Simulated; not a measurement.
# Zn2P2Yb, LDA +U with spin-orbit coupling: a self-consistent calculation at fixed positions

Program: an electronic-structure code (development build), plane waves with its own PAW datasets. The cell is strained, with displaced atoms. It was generated, and needn't be a real material.

## Input

Lengths are in Å, energies in eV and positions fractional. Keys for the starting density, mixing and convergence are left out.

```yaml
crystal:
  lattice:
    - [2.030758, 3.485627, 0.007647]
    - [-2.025174, 3.482403, -0.004633]
    - [0.020524, 0.002909, 6.722181]
  atoms:
    - { symbol: Zn, position: [0.369123, 0.315054, 0.640705] }
    - { symbol: Zn, position: [0.683095, 0.646759, 0.364128] }
    - { symbol: P, position: [0.350838, 0.321628, 0.257124] }
    - { symbol: P, position: [0.691387, 0.641408, 0.744465] }
    - { symbol: Yb, position: [0.959523, 0.046314, 0.997242] }
kpoints:
  mp_grid: { grid: [5, 5, 3], shift: [0.5, 0.0, 0.0] }
magnetization:
  noncollinear: true
  spin_orbit: true
scf:
  occupations: { method: gaussian, width: 0.0253 }
hamiltonian:
  pseudopotentials: { kind: paw_fr }
  xc: lda
  hubbard:
    projectors: all-electron-ortho-atomic
    sites: [{ species: Yb, l: f, u_eff: 7.72 }]
basis:
  ecutwfc: 420
```

## Result

- Free energy: -21523.4824 eV per cell, -4304.6965 eV per atom (its zero depends on the PAW datasets)
- Energy extrapolated to zero smearing: -21523.4824 eV per cell
- Valence electrons: 58
- k-points at the start of the run: 38
- Spin: spinor wavefunctions, with every site's spin moment under 0.01 μB

Electrons near each atom are the smooth valence density's integral over a sphere (radii in Å: Zn 1.40, P 1.39, Yb 1.40). The spheres may overlap, only waves up to 11 Å⁻¹ are summed, and the values aren't ionic charges.

| Atom | Electrons |
|---|---|
| Zn 1 | 11.37 |
| Zn 2 | 11.36 |
| P 3 | 4.62 |
| P 4 | 4.65 |
| Yb 5 | 22.21 |

Eigenvalues of the Hubbard occupation matrices (spin and orbital together):

- Yb 5 4f: 0.99 0.99 0.99 0.99 0.99 0.99 1.00 1.00 1.00 1.00 1.00 1.00 1.00 1.00

Long-wave Fourier components of the smooth valence density, as its integral over the cell times exp(-iG·r), in electrons:

| h k l | d, Å | Re | Im |
|---|---|---|---|
| 0 0 1 | 6.722 | 7.36 | 0.59 |
| 1 0 0 | 3.508 | 5.15 | 6.50 |
| 0 1 0 | 3.503 | 5.48 | -6.58 |
| 1 1 0 | 3.484 | 7.56 | -0.27 |
| 0 0 2 | 3.361 | 10.1 | 0.76 |
| 1 0 1 | 3.117 | 29.7 | 1.99 |
| 0 1 -1 | 3.113 | 13.8 | -5.50 |
| 1 0 -1 | 3.103 | 15.1 | 4.24 |
| 0 1 1 | 3.100 | 29.8 | -3.18 |
| 1 1 1 | 3.094 | 13.5 | 0.01 |
| 1 1 -1 | 3.092 | 30.1 | -1.35 |
| 1 0 2 | 2.434 | 4.22 | 6.03 |
| 0 1 -2 | 2.431 | 28.2 | -2.36 |
| 1 1 2 | 2.420 | 29.2 | -1.10 |

This state isn't known to be the ground state.
